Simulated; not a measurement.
# Mg2Fe4O8, PBE: a self-consistent calculation at fixed positions

Program: an electronic-structure code (development build), plane waves with its own PAW datasets. The cell is strained, with displaced atoms. It was generated, and needn't be a real material.

## Input

Lengths are in Å, energies in eV and positions fractional. Keys for the starting density, mixing and convergence are left out.

```yaml
crystal:
  lattice:
    - [0.117935, 4.339066, 4.227638]
    - [4.2974, 0.092897, 4.252677]
    - [4.211609, 4.278314, 0.178687]
  atoms:
    - { symbol: Mg, position: [0.991365, 0.023668, 0.987236] }
    - { symbol: Mg, position: [0.233823, 0.256349, 0.247651] }
    - { symbol: Fe, position: [0.653635, 0.583829, 0.626865] }
    - { symbol: Fe, position: [0.090718, 0.632333, 0.649503] }
    - { symbol: Fe, position: [0.618694, 0.620767, 0.153045] }
    - { symbol: Fe, position: [0.668684, 0.15428, 0.597254] }
    - { symbol: O, position: [0.364896, 0.37745, 0.389469] }
    - { symbol: O, position: [0.381968, 0.838826, 0.879045] }
    - { symbol: O, position: [0.373319, 0.412537, 0.870843] }
    - { symbol: O, position: [0.857041, 0.386171, 0.88456] }
    - { symbol: O, position: [0.887233, 0.374397, 0.373044] }
    - { symbol: O, position: [0.882921, 0.857882, 0.881291] }
    - { symbol: O, position: [0.355186, 0.896718, 0.380309] }
    - { symbol: O, position: [0.884854, 0.855127, 0.381952] }
kpoints:
  mp_grid: { grid: [4, 4, 4], shift: [0.0, 0.0, 0.0] }
magnetization:
  spin_polarized: false
scf:
  occupations: { method: fermi_dirac }
  lower_state_search: "off"
hamiltonian:
  pseudopotentials: { kind: paw }
  xc: pbe
basis:
  ecutwfc: 420
```

## Result

- Free energy: -26304.7912 eV per cell, -1878.9137 eV per atom (its zero depends on the PAW datasets)
- Energy extrapolated to zero smearing: -26304.4723 eV per cell
- Valence electrons: 132
- k-points at the start of the run: 36
- Spin: not polarised

Electrons near each atom are the smooth valence density's integral over a sphere (radii in Å: Mg 1.40, Fe 1.40, O 0.95). The spheres may overlap, only waves up to 11 Å⁻¹ are summed, and the values aren't ionic charges.

| Atom | Electrons |
|---|---|
| Mg 1 | 10.55 |
| Mg 2 | 11.41 |
| Fe 3 | 16.10 |
| Fe 4 | 15.91 |
| Fe 5 | 15.69 |
| Fe 6 | 15.78 |
| O 7 | 5.57 |
| O 8 | 5.55 |
| O 9 | 5.67 |
| O 10 | 5.71 |
| O 11 | 5.82 |
| O 12 | 5.65 |
| O 13 | 5.63 |
| O 14 | 5.62 |

Long-wave Fourier components of the smooth valence density, as its integral over the cell times exp(-iG·r), in electrons:

| h k l | d, Å | Re | Im |
|---|---|---|---|
| 1 1 1 | 5.003 | -14.0 | -4.97 |
| 0 1 0 | 4.859 | -17.7 | 7.94 |
| 1 0 0 | 4.817 | -3.01 | 16.2 |
| 0 0 1 | 4.724 | -12.7 | 9.86 |
| 1 0 1 | 4.260 | -4.08 | 0.30 |
| 0 1 1 | 4.192 | -0.52 | 0.26 |
| 1 1 0 | 4.145 | 6.48 | -2.77 |
| 2 1 1 | 3.026 | 12.8 | -6.74 |
| 1 2 1 | 3.022 | 15.3 | 0.43 |
| 1 1 2 | 2.997 | 14.6 | 2.14 |
| 1 -1 0 | 2.978 | 13.3 | -4.68 |
| 0 1 -1 | 2.918 | 14.3 | 6.86 |
| 1 0 -1 | 2.878 | 13.6 | -9.95 |
| 2 1 2 | 2.602 | 24.4 | -21.0 |

This state isn't known to be the ground state.
